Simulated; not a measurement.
# Cd2Pr2, r2SCAN +U: a self-consistent calculation at fixed positions

Program: an electronic-structure code (development build), plane waves with its own PAW datasets. The cell is strained, with displaced atoms. It was generated, and needn't be a real material.

## Input

Lengths are in Å, energies in eV and positions fractional. Keys for the starting density, mixing and convergence are left out.

```yaml
crystal:
  lattice:
    - [3.658462, 0.009503, -3.798526]
    - [-0.000435, 3.652963, -0.009606]
    - [3.651478, -0.010372, 3.791776]
  atoms:
    - { symbol: Cd, position: [0.99944, 0.020846, 0.009196] }
    - { symbol: Cd, position: [0.478969, 0.975723, 0.503824] }
    - { symbol: Pr, position: [0.996104, 0.522954, 0.508804], spin: 2.0 }
    - { symbol: Pr, position: [0.514955, 0.527748, 0.00524], spin: 2.0 }
kpoints:
  mp_grid: { grid: [4, 5, 4], shift: [0.5, 0.0, 0.0] }
magnetization:
  spin_polarized: true
scf:
  occupations: { method: fermi_dirac, width: 0.0668 }
hamiltonian:
  pseudopotentials: { kind: paw }
  xc: r2scan
  hubbard:
    projectors: all-electron-ortho-atomic
    sites: [{ species: Pr, l: f, u_eff: 2.98 }]
basis:
  ecutwfc: 500
```

## Result

- Free energy: -30434.1943 eV per cell, -7608.5486 eV per atom (its zero depends on the PAW datasets)
- Energy extrapolated to zero smearing: -30434.1768 eV per cell
- Valence electrons: 66
- k-points at the start of the run: 40
- Spin: collinear
- Total spin moment of the cell: about 5.3 μB

Electrons near each atom are the smooth valence density's integral over a sphere (radii in Å: Cd 1.40, Pr 1.40). The spheres may overlap, only waves up to 11 Å⁻¹ are summed, and the values aren't ionic charges. The spin moments are the program's own, from other spheres that don't overlap.

| Atom | Electrons | Spin moment, μB |
|---|---|---|
| Cd 1 | 18.92 | 0.02 |
| Cd 2 | 18.93 | 0.03 |
| Pr 3 | 10.47 | 2.24 |
| Pr 4 | 10.46 | 2.25 |

Long-wave Fourier components of the smooth valence density, as the integral over the cell of the density times exp(-iG·r), in electrons:

| h k l | d, Å | Re | Im |
|---|---|---|---|
| 1 0 0 | 5.270 | 0.19 | -1.10 |
| 0 0 1 | 5.260 | -0.01 | -0.37 |
| 1 0 -1 | 3.795 | 15.9 | 3.22 |
| 1 0 1 | 3.655 | 16.1 | 1.94 |
| 0 1 0 | 3.653 | 16.0 | 2.59 |
| 1 1 0 | 3.007 | 0.28 | -6.31 |
| 0 1 -1 | 3.006 | 0.21 | -3.08 |
| 1 -1 0 | 2.997 | -0.06 | 1.62 |
| 0 1 1 | 2.995 | -0.12 | -4.21 |
| 1 1 -1 | 2.639 | 32.7 | 1.53 |
| 2 0 0 | 2.635 | 32.9 | 2.66 |
| 0 0 2 | 2.630 | 33.2 | -2.78 |
| 1 -1 -1 | 2.625 | 32.9 | 3.86 |
| 1 -1 1 | 2.584 | 32.6 | 1.08 |

This state isn't known to be the ground state. An open f shell has many self-consistent states, and a run often ends in a higher one.
